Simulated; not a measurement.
# Eu2Au2Se2F2, PBE: a self-consistent calculation at fixed positions

Program: an electronic-structure code (development build), plane waves with its own PAW datasets. The cell is a known structure type with other elements put in, then strained and with its atoms displaced. It was generated, and needn't be a real material.

## Input

Lengths are in Å, energies in eV and positions fractional. Keys for the starting density, mixing and convergence are left out.

```yaml
crystal:
  lattice:
    - [4.078924, 0.08753, -0.000726]
    - [0.08753, 4.03375, 0.021358]
    - [-0.001612, 0.047393, 9.111332]
  atoms:
    - { symbol: Eu, position: [0.217869, 0.257082, 0.332096] }
    - { symbol: Eu, position: [0.761504, 0.719011, 0.66648] }
    - { symbol: Au, position: [0.694196, 0.178554, 0.0175] }
    - { symbol: Au, position: [0.315031, 0.817168, 0.987795] }
    - { symbol: Se, position: [0.712511, 0.763603, 0.193323] }
    - { symbol: Se, position: [0.174352, 0.194246, 0.791304] }
    - { symbol: F, position: [0.77405, 0.219875, 0.467574] }
    - { symbol: F, position: [0.254204, 0.748607, 0.520404] }
kpoints:
  mp_grid: { grid: [5, 5, 2], shift: [0.0, 0.0, 0.5] }
magnetization:
  spin_polarized: false
scf:
  occupations: { method: fermi_dirac }
  lower_state_search: "off"
hamiltonian:
  pseudopotentials: { kind: paw }
  xc: pbe
basis:
  ecutwfc: 420
```

## Result

- Free energy: -56378.6737 eV per cell, -7047.3342 eV per atom (its zero depends on the PAW datasets)
- Energy extrapolated to zero smearing: -56377.7874 eV per cell
- Valence electrons: 118
- k-points at the start of the run: 25
- Spin: not polarised

Electrons near each atom are the smooth valence density's integral over a sphere (radii in Å: Eu 1.40, Au 1.40, Se 1.40, F 0.96). The spheres may overlap, only waves up to 11 Å⁻¹ are summed, and the values aren't ionic charges.

| Atom | Electrons |
|---|---|
| Eu 1 | 14.79 |
| Eu 2 | 14.75 |
| Au 3 | 18.38 |
| Au 4 | 18.38 |
| Se 5 | 15.39 |
| Se 6 | 15.25 |
| F 7 | 6.72 |
| F 8 | 6.71 |

Long-wave Fourier components of the smooth valence density, as its integral over the cell times exp(-iG·r), in electrons:

| h k l | d, Å | Re | Im |
|---|---|---|---|
| 0 0 1 | 9.111 | 15.9 | -0.71 |
| 0 0 2 | 4.556 | 7.02 | -2.30 |
| 1 0 0 | 4.076 | -3.76 | 1.50 |
| 0 1 0 | 4.031 | 15.9 | 0.76 |
| 1 0 -1 | 3.722 | -18.5 | -5.22 |
| 1 0 1 | 3.720 | -5.39 | 8.37 |
| 0 1 1 | 3.701 | 12.0 | 2.47 |
| 0 1 -1 | 3.672 | 14.3 | 0.12 |
| 1 0 -2 | 3.039 | -40.8 | -5.46 |
| 0 0 3 | 3.037 | 15.4 | -4.50 |
| 1 0 2 | 3.037 | 17.1 | 5.95 |
| 0 1 2 | 3.035 | 36.3 | 4.07 |
| 0 1 -2 | 3.003 | -20.4 | -0.99 |
| 1 1 0 | 2.930 | -10.0 | -12.2 |

This state isn't known to be the ground state.
